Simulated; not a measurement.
# F4Cs2Ag, r2SCAN: a self-consistent calculation at fixed positions

Program: an electronic-structure code (development build), plane waves with its own PAW datasets. The cell is a known structure type with other elements put in, at an estimated volume, with no exact symmetry. It was generated, and needn't be a real material.

## Input

Lengths are in Å, energies in eV and positions fractional. Keys for the starting density, mixing and convergence are left out.

```yaml
crystal:
  lattice:
    - [0.00733649, 4.54322662, -0.0013879]
    - [4.54031273, 0.00733649, 0.00508356]
    - [2.26595103, 2.27743194, -7.03694084]
  atoms:
    - { symbol: F, position: [0.168428, 0.16422, 0.673205] }
    - { symbol: F, position: [0.863435, 0.850296, 0.287338] }
    - { symbol: Cs, position: [0.359361, 0.339806, 0.276604] }
    - { symbol: Cs, position: [0.586611, 0.632555, 0.742476] }
    - { symbol: F, position: [0.552066, 0.01674, 0.995964] }
    - { symbol: F, position: [0.999876, 0.506412, 0.992475] }
    - { symbol: Ag, position: [0.972068, 0.035831, 0.027511] }
kpoints:
  mp_grid: { grid: [4, 4, 3], shift: [0.5, 0.0, 0.5] }
magnetization:
  spin_polarized: false
scf:
  occupations: { method: fermi_dirac }
  lower_state_search: "off"
hamiltonian:
  pseudopotentials: { kind: paw }
  xc: r2scan
basis:
  ecutwfc: 500
```

## Result

- Free energy: -22217.8191 eV per cell, -3173.9742 eV per atom (its zero depends on the PAW datasets)
- Energy extrapolated to zero smearing: -22217.7623 eV per cell
- Valence electrons: 65
- k-points at the start of the run: 24
- Spin: not polarised

Electrons near each atom are the smooth valence density's integral over a sphere (radii in Å: F 0.96, Cs 1.40, Ag 1.40). The spheres may overlap, only waves up to 11 Å⁻¹ are summed, and the values aren't ionic charges.

| Atom | Electrons |
|---|---|
| F 1 | 6.66 |
| F 2 | 6.77 |
| Cs 3 | 6.71 |
| Cs 4 | 6.71 |
| F 5 | 6.73 |
| F 6 | 6.72 |
| Ag 7 | 18.34 |

Long-wave Fourier components of the smooth valence density, as the integral over the cell of the density times exp(-iG·r), in electrons:

| h k l | d, Å | Re | Im |
|---|---|---|---|
| 0 0 1 | 7.039 | 24.4 | -2.86 |
| 1 0 1 | 4.324 | 16.9 | 1.80 |
| 0 1 0 | 4.324 | 15.6 | -4.70 |
| 1 0 0 | 4.323 | 15.0 | 2.60 |
| 0 1 1 | 4.318 | 14.0 | -5.98 |
| 0 0 2 | 3.519 | 8.43 | -5.23 |
| 0 1 -1 | 3.267 | 8.04 | 1.83 |
| 1 0 2 | 3.265 | 8.29 | -1.48 |
| 1 0 -1 | 3.263 | 6.89 | 9.87 |
| 0 1 2 | 3.259 | 5.51 | -10.2 |
| 1 1 1 | 3.217 | 20.0 | 0.39 |
| 1 -1 0 | 3.206 | 18.9 | 6.02 |
| 1 1 0 | 2.927 | -2.44 | 2.34 |
| 1 1 2 | 2.924 | -3.71 | -3.49 |

This state isn't known to be the ground state.
